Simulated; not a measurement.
# Fe2K2S4, r2SCAN: a self-consistent calculation at fixed positions

Program: an electronic-structure code (development build), plane waves with its own PAW datasets. The cell matches entry 1008340 of the Crystallography Open Database, at 1.000 times its volume per atom.

## Input

Lengths are in Å, energies in eV and positions fractional. Keys for the starting density, mixing and convergence are left out.

```yaml
crystal:
  lattice:
    - [3.51453941, 5.60135969, 0.0]
    - [3.51453941, -5.60135969, 0.0]
    - [2.13152714, 0.0, -4.94934962]
  atoms:
    - { symbol: Fe, position: [0.999, 0.001, 0.75] }
    - { symbol: Fe, position: [0.001, 0.999, 0.25] }
    - { symbol: K, position: [0.35, 0.65, 0.75] }
    - { symbol: K, position: [0.65, 0.35, 0.25] }
    - { symbol: S, position: [0.313, 0.083, 0.878] }
    - { symbol: S, position: [0.917, 0.687, 0.622] }
    - { symbol: S, position: [0.687, 0.917, 0.122] }
    - { symbol: S, position: [0.083, 0.313, 0.378] }
kpoints:
  mp_grid: { grid: [3, 3, 4], shift: [0.5, 0.5, 0.0] }
magnetization:
  spin_polarized: true
scf:
  occupations: { method: fermi_dirac }
hamiltonian:
  pseudopotentials: { kind: paw }
  xc: r2scan
basis:
  ecutwfc: 500
```

## Result

- Free energy: -15688.1312 eV per cell, -1961.0164 eV per atom (its zero depends on the PAW datasets)
- Energy extrapolated to zero smearing: -15688.1307 eV per cell
- Valence electrons: 74
- k-points at the start of the run: 19 (the crystal's symmetry wasn't imposed)
- Spin: collinear
- Total spin moment of the cell: about 0.0 μB

Electrons near each atom are the smooth valence density's integral over a sphere (radii in Å: Fe 1.40, K 1.40, S 1.32). The spheres may overlap, only waves up to 11 Å⁻¹ are summed, and the values aren't ionic charges. The spin moments are the program's own, from other spheres that don't overlap.

| Atom | Electrons | Spin moment, μB |
|---|---|---|
| Fe 1 | 15.76 | 3.27 |
| Fe 2 | 15.76 | -3.27 |
| K 3 | 7.83 | 0.00 |
| K 4 | 7.83 | 0.00 |
| S 5 | 5.40 | 0.03 |
| S 6 | 5.40 | 0.03 |
| S 7 | 5.40 | -0.03 |
| S 8 | 5.40 | -0.03 |

Long-wave Fourier components of the smooth valence density, as its integral over the cell times exp(-iG·r), in electrons:

| h k l | d, Å | Re | Im |
|---|---|---|---|
| 1 -1 0 | 5.601 | 26.3 | 0.00 |
| 0 1 0 | 5.593 | 24.5 | 0.00 |
| 1 0 0 | 5.593 | 24.5 | 0.00 |
| 0 1 1 | 4.563 | -5.37 | 0.00 |
| 1 0 1 | 4.563 | 5.37 | 0.00 |
| 1 -1 1 | 3.709 | -1.71 | 0.00 |
| 1 -1 -1 | 3.709 | 1.71 | 0.00 |
| 1 -2 0 | 3.232 | 31.4 | 0.00 |
| 2 -1 0 | 3.232 | 31.4 | 0.00 |
| 1 1 0 | 3.228 | 24.9 | 0.00 |
| 0 1 -1 | 3.202 | 15.6 | 0.00 |
| 1 0 -1 | 3.202 | -15.6 | 0.00 |
| 1 -2 -1 | 2.991 | 1.27 | 0.00 |
| 2 -1 1 | 2.991 | -1.27 | 0.00 |

This state isn't known to be the ground state.
